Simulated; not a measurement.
# BiNb, PBE: a self-consistent calculation at fixed positions

Program: an electronic-structure code (development build), plane waves with its own PAW datasets. The system is an isolated atom, molecule or cluster in a periodic box.

## Input

Lengths are in Å, energies in eV and positions fractional. Keys for the starting density, mixing and convergence are left out.

```yaml
crystal:
  lattice:
    - [13.667324, 0.0, 0.0]
    - [0.0, 12.446035, 0.0]
    - [0.0, 0.0, 9.542203]
  atoms:
    - { symbol: Bi, position: [0.652420583, 0.389194075, 0.507979096], spin: 3.0 }
    - { symbol: Nb, position: [0.347579417, 0.610805925, 0.492020904], spin: 5.0 }
kpoints:
  mp_grid: { grid: [1, 1, 1], shift: [0.0, 0.0, 0.0] }
magnetization:
  spin_polarized: true
scf:
  occupations: { method: fermi_dirac, width: 0.0496 }
hamiltonian:
  pseudopotentials: { kind: paw }
  xc: pbe
basis:
  ecutwfc: 420
```

## Result

- Free energy: -16939.5113 eV per cell, -8469.7557 eV per atom (its zero depends on the PAW datasets)
- Energy extrapolated to zero smearing: -16939.4744 eV per cell
- Valence electrons: 28
- k-points at the start of the run: 1
- Spin: collinear
- Total spin moment of the cell: about 2.0 μB

Electrons near each atom are the smooth valence density's integral over a sphere (radii in Å: Bi 1.40, Nb 1.40). The spheres may overlap, only waves up to 11 Å⁻¹ are summed, and the values aren't ionic charges. The spin moments are the program's own, from other spheres that don't overlap.

| Atom | Electrons | Spin moment, μB |
|---|---|---|
| Bi 1 | 12.67 | -2.49 |
| Nb 2 | 11.07 | 4.45 |

Long-wave Fourier components of the smooth valence density, as its integral over the cell times exp(-iG·r), in electrons:

| h k l | d, Å | Re | Im |
|---|---|---|---|
| 1 0 0 | 13.667 | -15.5 | 1.66 |
| 0 1 0 | 12.446 | -20.5 | -1.30 |
| 0 0 1 | 9.542 | -25.8 | 0.10 |
| 1 1 0 | 9.202 | 24.9 | -0.50 |
| 1 -1 0 | 9.202 | -2.08 | -1.92 |
| 1 0 1 | 7.824 | 13.3 | -1.59 |
| 1 0 -1 | 7.824 | 15.4 | -1.49 |
| 0 1 1 | 7.573 | 19.8 | 1.13 |
| 0 1 -1 | 7.573 | 18.2 | 1.27 |
| 2 0 0 | 6.834 | -8.10 | -1.69 |
| 1 1 1 | 6.624 | -22.8 | 0.55 |
| 1 1 -1 | 6.624 | -23.4 | 0.38 |
| 1 -1 1 | 6.624 | 3.13 | 1.77 |
| 1 -1 -1 | 6.624 | 0.75 | 1.79 |

This state isn't known to be the ground state.
